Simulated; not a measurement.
# Si4Sm2Ag4, PBEsol: a self-consistent calculation at fixed positions

Program: an electronic-structure code (development build), plane waves with its own PAW datasets. The cell matches entry 1509716 of the Crystallography Open Database, at 0.987 times its volume per atom.

## Input

Lengths are in Å, energies in eV and positions fractional. Keys for the starting density, mixing and convergence are left out.

```yaml
crystal:
  lattice:
    - [-4.15012436, 4.15012436, 10.64159975]
    - [2.07506218, -2.07506218, 5.32079988]
    - [2.07506218, 2.07506218, -5.32079988]
  atoms:
    - { symbol: Si, position: [0.189, 0.378, 0.0] }
    - { symbol: Si, position: [0.689, 0.378, 0.0] }
    - { symbol: Si, position: [0.311, 0.622, 0.0] }
    - { symbol: Si, position: [0.811, 0.622, 0.0] }
    - { symbol: Sm, position: [0.0, 0.0, 0.0], spin: 5.0 }
    - { symbol: Sm, position: [0.5, 0.0, 0.0], spin: -5.0 }
    - { symbol: Ag, position: [0.375, 0.25, 0.5] }
    - { symbol: Ag, position: [0.875, 0.25, 0.5] }
    - { symbol: Ag, position: [0.125, 0.75, 0.5] }
    - { symbol: Ag, position: [0.625, 0.75, 0.5] }
kpoints:
  mp_grid: { grid: [3, 5, 6], shift: [0.5, 0.5, 0.5] }
magnetization:
  spin_polarized: true
scf:
  occupations: { method: fermi_dirac }
  lower_state_search: "off"
hamiltonian:
  pseudopotentials: { kind: paw }
  xc: pbesol
basis:
  ecutwfc: 420
```

## Result

- Free energy: -48868.5282 eV per cell, -4886.8528 eV per atom (its zero depends on the PAW datasets)
- Energy extrapolated to zero smearing: -48868.2131 eV per cell
- Valence electrons: 124
- k-points at the start of the run: 45
- Spin: collinear
- Total spin moment of the cell: about 0.0 μB

Electrons near each atom are the smooth valence density's integral over a sphere (radii in Å: Si 1.40, Sm 1.40, Ag 1.40). The spheres may overlap, only waves up to 11 Å⁻¹ are summed, and the values aren't ionic charges. The spin moments are the program's own, from other spheres that don't overlap.

| Atom | Electrons | Spin moment, μB |
|---|---|---|
| Si 1 | 3.52 | 0.00 |
| Si 2 | 3.52 | 0.00 |
| Si 3 | 3.52 | 0.00 |
| Si 4 | 3.52 | 0.00 |
| Sm 5 | 13.73 | 5.55 |
| Sm 6 | 13.73 | -5.55 |
| Ag 7 | 18.41 | 0.00 |
| Ag 8 | 18.41 | 0.00 |
| Ag 9 | 18.41 | 0.00 |
| Ag 10 | 18.41 | 0.00 |

Long-wave Fourier components of the smooth valence density, as its integral over the cell times exp(-iG·r), in electrons:

| h k l | d, Å | Re | Im |
|---|---|---|---|
| 2 1 -1 | 5.321 | -39.9 | 0.00 |
| 0 1 -1 | 3.866 | 16.0 | 0.00 |
| 0 1 0 | 3.866 | 16.1 | 0.00 |
| 2 0 -1 | 3.866 | 16.1 | 0.00 |
| 2 0 0 | 3.866 | 16.0 | 0.00 |
| 2 -1 0 | 2.935 | -28.7 | 0.00 |
| 0 0 1 | 2.935 | -28.7 | 0.00 |
| 2 2 -2 | 2.696 | 17.6 | 0.00 |
| 2 2 -1 | 2.696 | 17.6 | 0.00 |
| 4 1 -2 | 2.696 | 17.6 | 0.00 |
| 4 1 -1 | 2.696 | 17.5 | 0.00 |
| 4 2 -2 | 2.660 | 58.1 | 0.00 |
| 0 2 -1 | 2.570 | 59.1 | 0.00 |
| 2 1 -2 | 2.570 | 59.1 | 0.00 |

This state isn't known to be the ground state. An open f shell has many self-consistent states, and a run often ends in a higher one.
